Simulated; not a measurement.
# Cm2O4, r2SCAN +U: a self-consistent calculation at fixed positions

Program: an electronic-structure code (development build), plane waves with its own PAW datasets. The cell is a known structure type with other elements put in, at an estimated volume. It was generated, and needn't be a real material.

## Input

Lengths are in Å, energies in eV and positions fractional. Keys for the starting density, mixing and convergence are left out.

```yaml
crystal:
  lattice:
    - [2.64809617, 2.64809617, 0.0]
    - [-2.64809617, 2.64809617, 0.0]
    - [0.0, 0.0, 5.29619234]
  atoms:
    - { symbol: Cm, position: [0.0, 0.0, 0.0], spin: 6.0 }
    - { symbol: Cm, position: [0.5, 0.5, 0.5], spin: 6.0 }
    - { symbol: O, position: [0.5, 0.0, 0.25] }
    - { symbol: O, position: [0.0, 0.5, 0.75] }
    - { symbol: O, position: [0.5, 0.0, 0.75] }
    - { symbol: O, position: [0.0, 0.5, 0.25] }
kpoints:
  mp_grid: { grid: [5, 5, 4], shift: [0.0, 0.0, 0.5] }
magnetization:
  spin_polarized: true
scf:
  occupations: { method: fermi_dirac }
hamiltonian:
  pseudopotentials: { kind: paw }
  xc: r2scan
  hubbard:
    projectors: all-electron-ortho-atomic
    sites: [{ species: Cm, l: f, u_eff: 6.97 }]
basis:
  ecutwfc: 500
```

## Result

- Free energy: -34677.4219 eV per cell, -5779.5703 eV per atom (its zero depends on the PAW datasets)
- Energy extrapolated to zero smearing: -34677.3645 eV per cell
- Valence electrons: 60
- k-points at the start of the run: 12
- Spin: collinear
- Total spin moment of the cell: about 12.0 μB

Electrons near each atom are the smooth valence density's integral over a sphere (radii in Å: Cm 1.40, O 0.95). The spheres may overlap, only waves up to 11 Å⁻¹ are summed, and the values aren't ionic charges. The spin moments are the program's own, from other spheres that don't overlap.

| Atom | Electrons | Spin moment, μB |
|---|---|---|
| Cm 1 | 15.61 | 6.23 |
| Cm 2 | 15.61 | 6.23 |
| O 3 | 5.74 | -0.40 |
| O 4 | 5.74 | -0.40 |
| O 5 | 5.74 | -0.40 |
| O 6 | 5.74 | -0.40 |

Long-wave Fourier components of the smooth valence density, as its integral over the cell times exp(-iG·r), in electrons:

| h k l | d, Å | Re | Im |
|---|---|---|---|
| 0 1 1 | 3.058 | 19.6 | 0.00 |
| 0 1 -1 | 3.058 | 19.6 | 0.00 |
| 1 0 1 | 3.058 | 19.6 | 0.00 |
| 1 0 -1 | 3.058 | 19.6 | 0.00 |
| 0 0 2 | 2.648 | 0.07 | 0.00 |
| 1 1 0 | 2.648 | 0.08 | 0.00 |
| 1 -1 0 | 2.648 | 0.08 | 0.00 |
| 0 2 0 | 1.873 | 20.6 | 0.00 |
| 1 1 2 | 1.873 | 20.6 | 0.00 |
| 1 1 -2 | 1.873 | 20.6 | 0.00 |
| 1 -1 2 | 1.873 | 20.6 | 0.00 |
| 1 -1 -2 | 1.873 | 20.6 | 0.00 |
| 2 0 0 | 1.873 | 20.6 | 0.00 |
| 1 2 1 | 1.597 | 6.50 | 0.00 |

This state isn't known to be the ground state. An open f shell has many self-consistent states, and a run often ends in a higher one.
